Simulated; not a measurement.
# Ga2GeMn3Dy3, r2SCAN: a self-consistent calculation at fixed positions

Program: an electronic-structure code (development build), plane waves with its own PAW datasets. The cell is a known structure type with other elements put in, at an estimated volume. It was generated, and needn't be a real material.

## Input

Lengths are in Å, energies in eV and positions fractional. Keys for the starting density, mixing and convergence are left out.

```yaml
crystal:
  lattice:
    - [6.96458476, 0.0, 0.0]
    - [-3.48229238, 6.03151259, 0.0]
    - [0.0, 0.0, 4.25191508]
  atoms:
    - { symbol: Ga, position: [0.3333, 0.6667, 0.0] }
    - { symbol: Ga, position: [0.6667, 0.3333, 0.0] }
    - { symbol: Ge, position: [0.0, 0.0, 0.5] }
    - { symbol: Mn, position: [0.257, 0.0, 0.0] }
    - { symbol: Mn, position: [0.743, 0.743, 0.0] }
    - { symbol: Mn, position: [0.0, 0.257, 0.0] }
    - { symbol: Dy, position: [0.563, 0.0, 0.5] }
    - { symbol: Dy, position: [0.437, 0.437, 0.5] }
    - { symbol: Dy, position: [0.0, 0.563, 0.5] }
kpoints:
  mp_grid: { grid: [3, 3, 4], shift: [0.0, 0.0, 0.5] }
magnetization:
  spin_polarized: true
scf:
  occupations: { method: fermi_dirac }
hamiltonian:
  pseudopotentials: { kind: paw }
  xc: r2scan
basis:
  ecutwfc: 500
```

## Result

- Free energy: -55454.0963 eV per cell, -6161.5663 eV per atom (its zero depends on the PAW datasets)
- Energy extrapolated to zero smearing: -55453.9705 eV per cell
- Valence electrons: 145
- k-points at the start of the run: 18 (the crystal's symmetry wasn't imposed)
- Spin: collinear
- Total spin moment of the cell: about 0.7 μB

Electrons near each atom are the smooth valence density's integral over a sphere (radii in Å: Ga 1.40, Ge 1.40, Mn 1.40, Dy 1.40). The spheres may overlap, only waves up to 11 Å⁻¹ are summed, and the values aren't ionic charges. The spin moments are the program's own, from other spheres that don't overlap.

| Atom | Electrons | Spin moment, μB |
|---|---|---|
| Ga 1 | 12.42 | 0.02 |
| Ga 2 | 12.42 | 0.02 |
| Ge 3 | 13.06 | 0.01 |
| Mn 4 | 14.13 | 3.92 |
| Mn 5 | 14.14 | -3.96 |
| Mn 6 | 14.13 | -3.96 |
| Dy 7 | 17.83 | -4.89 |
| Dy 8 | 17.83 | 4.87 |
| Dy 9 | 17.83 | 4.87 |

Long-wave Fourier components of the smooth valence density, as its integral over the cell times exp(-iG·r), in electrons:

| h k l | d, Å | Re | Im |
|---|---|---|---|
| 0 1 0 | 6.032 | -1.60 | 0.00 |
| 1 0 0 | 6.032 | -1.60 | 0.00 |
| 1 -1 0 | 6.032 | -1.62 | 0.00 |
| 0 0 1 | 4.252 | 0.72 | 0.00 |
| 1 1 0 | 3.482 | 2.40 | -2.88 |
| 1 -2 0 | 3.482 | 2.40 | -2.88 |
| 2 -1 0 | 3.482 | 2.45 | 2.91 |
| 0 1 1 | 3.475 | 1.48 | 0.00 |
| 0 1 -1 | 3.475 | 1.48 | 0.00 |
| 1 0 1 | 3.475 | 1.48 | 0.01 |
| 1 0 -1 | 3.475 | 1.48 | 0.01 |
| 1 -1 1 | 3.475 | 1.46 | 0.01 |
| 1 -1 -1 | 3.475 | 1.46 | 0.01 |
| 0 2 0 | 3.016 | 20.5 | 0.00 |

This state isn't known to be the ground state. An open f shell has many self-consistent states, and a run often ends in a higher one.
